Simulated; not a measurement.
# Ba2CaWO6, PBE: a self-consistent calculation at fixed positions

Program: an electronic-structure code (development build), plane waves with its own PAW datasets. The cell matches entry 1563079 of the Crystallography Open Database, at 1.049 times its volume per atom.

## Input

Lengths are in Å, energies in eV and positions fractional. Keys for the starting density, mixing and convergence are left out.

```yaml
crystal:
  lattice:
    - [0.0, 6.03314, 0.0]
    - [6.03314, 0.0, 0.0]
    - [3.01657, 3.01657, -4.268487]
  atoms:
    - { symbol: Ba, position: [0.75, 0.25, 0.5] }
    - { symbol: Ba, position: [0.25, 0.75, 0.5] }
    - { symbol: Ca, position: [0.0, 0.0, 0.0] }
    - { symbol: W, position: [0.5, 0.5, 0.0] }
    - { symbol: O, position: [0.2733, 0.2733, 0.4534] }
    - { symbol: O, position: [0.7267, 0.7267, 0.5466] }
    - { symbol: O, position: [0.2793, 0.26188, 1.0] }
    - { symbol: O, position: [0.26188, 0.7207, 0.0] }
    - { symbol: O, position: [0.7207, 0.73812, 0.0] }
    - { symbol: O, position: [0.73812, 0.2793, 0.0] }
kpoints:
  mp_grid: { grid: [4, 4, 4], shift: [0.0, 0.0, 0.0] }
magnetization:
  spin_polarized: false
scf:
  occupations: { method: fermi_dirac }
  lower_state_search: "off"
hamiltonian:
  pseudopotentials: { kind: paw }
  xc: pbe
basis:
  ecutwfc: 420
```

## Result

- Free energy: -27518.6007 eV per cell, -2751.8601 eV per atom (its zero depends on the PAW datasets)
- Energy extrapolated to zero smearing: -27518.6007 eV per cell
- Valence electrons: 80
- k-points at the start of the run: 14
- Spin: not polarised

Electrons near each atom are the smooth valence density's integral over a sphere (radii in Å: Ba 1.40, Ca 1.40, W 1.40, O 0.95). The spheres may overlap, only waves up to 11 Å⁻¹ are summed, and the values aren't ionic charges.

| Atom | Electrons |
|---|---|
| Ba 1 | 7.33 |
| Ba 2 | 7.33 |
| Ca 3 | 8.72 |
| W 4 | 13.24 |
| O 5 | 5.71 |
| O 6 | 5.71 |
| O 7 | 5.70 |
| O 8 | 5.70 |
| O 9 | 5.70 |
| O 10 | 5.70 |

Long-wave Fourier components of the smooth valence density, as the integral over the cell of the density times exp(-iG·r), in electrons:

| h k l | d, Å | Re | Im |
|---|---|---|---|
| 0 1 0 | 4.927 | -7.17 | 0.00 |
| 0 1 1 | 4.927 | -7.17 | 0.00 |
| 1 0 0 | 4.927 | -7.17 | 0.00 |
| 1 0 1 | 4.927 | -7.17 | 0.00 |
| 0 0 1 | 4.269 | 16.8 | 0.00 |
| 1 1 1 | 4.266 | 16.6 | 0.00 |
| 1 -1 0 | 4.266 | 16.6 | 0.00 |
| 1 1 0 | 3.017 | 11.3 | 0.00 |
| 1 1 2 | 3.017 | 11.3 | 0.00 |
| 1 -1 1 | 3.017 | 11.3 | 0.00 |
| 1 -1 -1 | 3.017 | 11.3 | 0.00 |
| 0 2 1 | 3.017 | 11.3 | 0.00 |
| 2 0 1 | 3.017 | 11.3 | 0.00 |
| 0 1 2 | 2.574 | 0.43 | 0.00 |

This state isn't known to be the ground state.
